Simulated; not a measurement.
# Ag10C4, PBE: a self-consistent calculation at fixed positions

Program: an electronic-structure code (development build), plane waves with its own PAW datasets. The cell is a known structure type with other elements put in, then strained and with its atoms displaced. It was generated, and needn't be a real material.

## Input

Lengths are in Å, energies in eV and positions fractional. Keys for the starting density, mixing and convergence are left out.

```yaml
crystal:
  lattice:
    - [0.022232, 5.216846, 0.048352]
    - [6.297295, -2.580133, -0.179368]
    - [0.874285, -0.049929, -5.587021]
  atoms:
    - { symbol: Ag, position: [0.189432, 0.197482, 0.566529] }
    - { symbol: Ag, position: [0.988029, 0.797479, 0.924831] }
    - { symbol: Ag, position: [0.787894, 0.803865, 0.446868] }
    - { symbol: Ag, position: [0.987194, 0.191433, 0.068585] }
    - { symbol: Ag, position: [0.811488, 0.444508, 0.704933] }
    - { symbol: Ag, position: [0.37541, 0.569078, 0.802253] }
    - { symbol: Ag, position: [0.188978, 0.562803, 0.300906] }
    - { symbol: Ag, position: [0.625939, 0.445956, 0.187275] }
    - { symbol: Ag, position: [0.582656, 0.994161, 0.744998] }
    - { symbol: Ag, position: [0.41663, 0.008077, 0.248738] }
    - { symbol: C, position: [0.413503, 0.224292, 0.932116] }
    - { symbol: C, position: [0.182054, 0.759916, 0.575246] }
    - { symbol: C, position: [0.576385, 0.772882, 0.082681] }
    - { symbol: C, position: [0.802795, 0.22142, 0.433123] }
kpoints:
  mp_grid: { grid: [4, 3, 3], shift: [0.5, 0.5, 0.0] }
magnetization:
  spin_polarized: false
scf:
  occupations: { method: fermi_dirac }
  lower_state_search: "off"
hamiltonian:
  pseudopotentials: { kind: paw }
  xc: pbe
basis:
  ecutwfc: 420
```

## Result

- Free energy: -76891.3486 eV per cell, -5492.2392 eV per atom (its zero depends on the PAW datasets)
- Energy extrapolated to zero smearing: -76891.2590 eV per cell
- Valence electrons: 206
- k-points at the start of the run: 18
- Spin: not polarised

Electrons near each atom are the smooth valence density's integral over a sphere (radii in Å: Ag 1.40, C 1.06). The spheres may overlap, only waves up to 11 Å⁻¹ are summed, and the values aren't ionic charges.

| Atom | Electrons |
|---|---|
| Ag 1 | 18.23 |
| Ag 2 | 18.24 |
| Ag 3 | 18.26 |
| Ag 4 | 18.19 |
| Ag 5 | 18.34 |
| Ag 6 | 18.41 |
| Ag 7 | 18.35 |
| Ag 8 | 18.37 |
| Ag 9 | 18.41 |
| Ag 10 | 18.40 |
| C 11 | 3.57 |
| C 12 | 3.60 |
| C 13 | 3.59 |
| C 14 | 3.57 |

Long-wave Fourier components of the smooth valence density, as its integral over the cell times exp(-iG·r), in electrons:

| h k l | d, Å | Re | Im |
|---|---|---|---|
| 0 1 0 | 6.208 | -5.00 | 2.38 |
| 0 0 1 | 5.563 | 0.40 | 2.37 |
| 1 0 0 | 4.829 | 0.11 | 3.14 |
| 1 -1 0 | 4.789 | 2.29 | 2.77 |
| 0 1 1 | 4.569 | -5.63 | -1.04 |
| 0 1 -1 | 3.817 | 1.26 | -0.46 |
| 1 -1 -1 | 3.796 | 2.65 | -3.71 |
| 1 0 1 | 3.744 | -5.82 | 3.27 |
| 1 0 -1 | 3.557 | 8.64 | -0.21 |
| 1 -1 1 | 3.483 | -6.56 | -1.76 |
| 1 1 0 | 3.261 | -10.4 | -1.21 |
| 1 -2 0 | 3.224 | -7.69 | 1.53 |
| 0 2 0 | 3.104 | 13.3 | -4.84 |
| 1 -2 -1 | 2.993 | -21.1 | -0.71 |

This state isn't known to be the ground state.
